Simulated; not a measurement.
# Pr2Ti2S2O5, PBE: a self-consistent calculation at fixed positions

Program: an electronic-structure code (development build), plane waves with its own PAW datasets. The cell is disordered. It was generated, and needn't be a real material.

## Input

Lengths are in Å, energies in eV and positions fractional. Keys for the starting density, mixing and convergence are left out.

```yaml
crystal:
  lattice:
    - [4.837241, 0.039158, -1.152758]
    - [1.083036, 6.412271, 0.227624]
    - [-0.049248, -0.214665, 6.389281]
  atoms:
    - { symbol: Pr, position: [0.475527, 0.876063, 0.249255] }
    - { symbol: Pr, position: [0.060547, 0.282135, 0.870199] }
    - { symbol: Ti, position: [0.605089, 0.974121, 0.775295] }
    - { symbol: Ti, position: [0.142467, 0.736663, 0.721642] }
    - { symbol: S, position: [0.563799, 0.530115, 0.572651] }
    - { symbol: S, position: [0.61057, 0.347774, 0.135347] }
    - { symbol: O, position: [0.202228, 0.130809, 0.497178] }
    - { symbol: O, position: [0.819632, 0.199057, 0.431625] }
    - { symbol: O, position: [0.923512, 0.045427, 0.198968] }
    - { symbol: O, position: [0.033337, 0.325882, 0.284099] }
    - { symbol: O, position: [0.438304, 0.281923, 0.390862] }
kpoints:
  mp_grid: { grid: [4, 3, 3], shift: [0.0, 0.5, 0.5] }
magnetization:
  spin_polarized: false
scf:
  occupations: { method: fermi_dirac }
  lower_state_search: "off"
hamiltonian:
  pseudopotentials: { kind: paw }
  xc: pbe
basis:
  ecutwfc: 420
```

## Result

- Free energy: -23492.7617 eV per cell, -2135.7056 eV per atom (its zero depends on the PAW datasets)
- Energy extrapolated to zero smearing: -23492.2053 eV per cell
- Valence electrons: 92
- k-points at the start of the run: 19
- Spin: not polarised

Electrons near each atom are the smooth valence density's integral over a sphere (radii in Å: Pr 1.40, Ti 1.40, S 1.32, O 0.95). The spheres may overlap, only waves up to 11 Å⁻¹ are summed, and the values aren't ionic charges.

| Atom | Electrons |
|---|---|
| Pr 1 | 10.29 |
| Pr 2 | 10.37 |
| Ti 3 | 10.57 |
| Ti 4 | 10.52 |
| S 5 | 5.21 |
| S 6 | 5.25 |
| O 7 | 5.44 |
| O 8 | 5.43 |
| O 9 | 5.44 |
| O 10 | 5.42 |
| O 11 | 5.44 |

Long-wave Fourier components of the smooth valence density, as its integral over the cell times exp(-iG·r), in electrons:

| h k l | d, Å | Re | Im |
|---|---|---|---|
| 0 1 0 | 6.416 | 14.4 | -15.3 |
| 0 0 1 | 6.202 | -8.56 | -0.46 |
| 1 0 0 | 4.761 | -0.51 | -2.77 |
| 0 1 1 | 4.553 | -12.2 | 1.15 |
| 0 1 -1 | 4.371 | 13.0 | 4.29 |
| 1 0 -1 | 4.316 | -0.50 | -2.18 |
| 1 1 0 | 4.170 | -0.19 | -7.07 |
| 1 1 -1 | 3.804 | 5.02 | 3.99 |
| 1 -1 0 | 3.551 | -7.81 | 13.5 |
| 1 0 1 | 3.399 | 8.45 | 6.60 |
| 1 -1 -1 | 3.394 | -5.69 | 13.2 |
| 0 2 0 | 3.208 | -10.5 | 7.18 |
| 1 1 1 | 3.196 | -12.1 | -3.42 |
| 0 0 2 | 3.101 | -18.3 | 7.59 |

This state isn't known to be the ground state.
